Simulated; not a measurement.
# Au2Gd2, PBE +U with spin-orbit coupling: a self-consistent calculation at fixed positions

Program: an electronic-structure code (development build), plane waves with its own PAW datasets. The cell matches entry 2310076 of the Crystallography Open Database, at 0.961 times its volume per atom.

## Input

Lengths are in Å, energies in eV and positions fractional. Keys for the starting density, mixing and convergence are left out.

```yaml
crystal:
  lattice:
    - [3.55355875, 3.55355875, 0.0]
    - [3.55355875, -3.55355875, 0.0]
    - [0.0, 0.0, 3.55355875]
  atoms:
    - { symbol: Au, position: [0.0, 0.0, 0.0] }
    - { symbol: Au, position: [0.5, 0.5, 0.0] }
    - { symbol: Gd, position: [0.0, 0.5, 0.5], spin: 7, spin_axis: [-0.42715, 0.02953, 0.9037] }
    - { symbol: Gd, position: [0.5, 0.0, 0.5], spin: 7, spin_axis: [0.75382, -0.53955, 0.37503] }
kpoints:
  mp_grid: { grid: [4, 4, 5], shift: [0.5, 0.5, 0.5] }
magnetization:
  noncollinear: true
  spin_orbit: true
scf:
  occupations: { method: methfessel_paxton, width: 0.2234 }
hamiltonian:
  pseudopotentials: { kind: paw_fr }
  xc: pbe
  hubbard:
    projectors: all-electron-ortho-atomic
    sites: [{ species: Gd, l: f, u_eff: 5.19 }]
basis:
  ecutwfc: 420
```

## Result

- Free energy: -45061.2387 eV per cell, -11265.3097 eV per atom (its zero depends on the PAW datasets)
- Energy extrapolated to zero smearing: -45061.2401 eV per cell
- Valence electrons: 74
- k-points at the start of the run: 40
- Spin: spinor wavefunctions
- Total spin moment of the cell: about (1.7, -2.1, 13.6) μB

Electrons near each atom are the smooth valence density's integral over a sphere (radii in Å: Au 1.40, Gd 1.40). The spheres may overlap, only waves up to 11 Å⁻¹ are summed, and the values aren't ionic charges. The spin moments are the program's own, under a smooth weight round each atom that overlaps its neighbours', so an atom can show some of a neighbour's spin and they needn't add up to the total.

| Atom | Electrons | Spin moment (x, y, z), μB |
|---|---|---|
| Au 1 | 17.92 | 0.00, 0.00, 0.02 |
| Au 2 | 17.92 | 0.00, 0.00, 0.02 |
| Gd 3 | 15.73 | -1.23, 0.10, 6.67 |
| Gd 4 | 15.73 | 2.76, -2.07, 5.84 |

Eigenvalues of the Hubbard occupation matrices (spin and orbital together):

- Gd 3 4f: 0.00 0.00 0.00 0.00 0.00 0.01 0.01 1.00 1.00 1.00 1.00 1.00 1.00 1.00
- Gd 4 4f: 0.00 0.00 0.00 0.00 0.00 0.01 0.01 1.00 1.00 1.00 1.00 1.00 1.00 1.00

Long-wave Fourier components of the smooth valence density, as its integral over the cell times exp(-iG·r), in electrons:

| h k l | d, Å | Re | Im |
|---|---|---|---|
| 0 0 1 | 3.554 | 3.12 | 0.00 |
| 1 1 0 | 3.554 | 3.09 | 0.00 |
| 1 -1 0 | 3.554 | 3.09 | 0.00 |
| 0 2 0 | 2.513 | 36.8 | 0.00 |
| 1 1 1 | 2.513 | 36.8 | 0.00 |
| 1 1 -1 | 2.513 | 36.8 | 0.00 |
| 1 -1 1 | 2.513 | 36.8 | 0.00 |
| 1 -1 -1 | 2.513 | 36.8 | 0.00 |
| 2 0 0 | 2.513 | 36.8 | 0.00 |
| 0 2 1 | 2.052 | 0.86 | 0.00 |
| 0 2 -1 | 2.052 | 0.86 | 0.00 |
| 2 0 1 | 2.052 | 0.86 | 0.00 |
| 2 0 -1 | 2.052 | 0.86 | 0.00 |
| 0 0 2 | 1.777 | 21.7 | 0.00 |

This state isn't known to be the ground state.
